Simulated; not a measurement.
# O4Ca2Mn2, PBEsol: a self-consistent calculation at fixed positions

Program: an electronic-structure code (development build), plane waves with its own PAW datasets. The cell is a known structure type with other elements put in, then strained and with its atoms displaced. It was generated, and needn't be a real material.

## Input

Lengths are in Å, energies in eV and positions fractional. Keys for the starting density, mixing and convergence are left out.

```yaml
crystal:
  lattice:
    - [4.9828, -0.043949, -0.002755]
    - [-0.026277, 2.965967, 0.036365]
    - [-0.003645, 0.080456, 6.497599]
  atoms:
    - { symbol: O, position: [0.26595, 0.761365, 0.875288] }
    - { symbol: O, position: [0.762718, 0.259277, 0.124879] }
    - { symbol: Ca, position: [0.245455, 0.248226, 0.124553] }
    - { symbol: Ca, position: [0.744373, 0.74676, 0.863819] }
    - { symbol: Mn, position: [0.245032, 0.241658, 0.622411] }
    - { symbol: Mn, position: [0.754819, 0.772597, 0.383442] }
    - { symbol: O, position: [0.234723, 0.721382, 0.369238] }
    - { symbol: O, position: [0.751276, 0.232599, 0.629176] }
kpoints:
  mp_grid: { grid: [4, 6, 3], shift: [0.0, 0.0, 0.0] }
magnetization:
  spin_polarized: false
scf:
  occupations: { method: tetrahedron }
  lower_state_search: "off"
hamiltonian:
  pseudopotentials: { kind: paw }
  xc: pbesol
basis:
  ecutwfc: 420
```

## Result

- Free energy: -13569.5116 eV per cell, -1696.1889 eV per atom (its zero depends on the PAW datasets)
- Valence electrons: 74
- k-points at the start of the run: 38
- Spin: not polarised

Electrons near each atom are the smooth valence density's integral over a sphere (radii in Å: O 0.95, Ca 1.40, Mn 1.40). The spheres may overlap, only waves up to 11 Å⁻¹ are summed, and the values aren't ionic charges.

| Atom | Electrons |
|---|---|
| O 1 | 5.64 |
| O 2 | 5.62 |
| Ca 3 | 8.97 |
| Ca 4 | 9.00 |
| Mn 5 | 14.18 |
| Mn 6 | 14.18 |
| O 7 | 5.58 |
| O 8 | 5.61 |

Long-wave Fourier components of the smooth valence density, as its integral over the cell times exp(-iG·r), in electrons:

| h k l | d, Å | Re | Im |
|---|---|---|---|
| 0 0 1 | 6.496 | -7.97 | 0.74 |
| 1 0 0 | 4.982 | 1.19 | 0.03 |
| 1 0 -1 | 3.955 | -6.85 | 0.59 |
| 1 0 1 | 3.952 | 4.87 | -2.00 |
| 0 0 2 | 3.248 | 0.10 | -0.13 |
| 0 1 0 | 2.965 | 1.69 | -0.15 |
| 0 1 1 | 2.723 | 4.47 | 0.18 |
| 1 0 -2 | 2.722 | 13.1 | 0.77 |
| 1 0 2 | 2.720 | -13.1 | -0.71 |
| 0 1 -1 | 2.672 | -6.81 | -0.96 |
| 1 -1 0 | 2.568 | 12.6 | 2.01 |
| 1 1 0 | 2.528 | -12.6 | 0.60 |
| 2 0 0 | 2.491 | -43.0 | 0.09 |
| 1 -1 -1 | 2.406 | -7.68 | -1.42 |

This state isn't known to be the ground state.
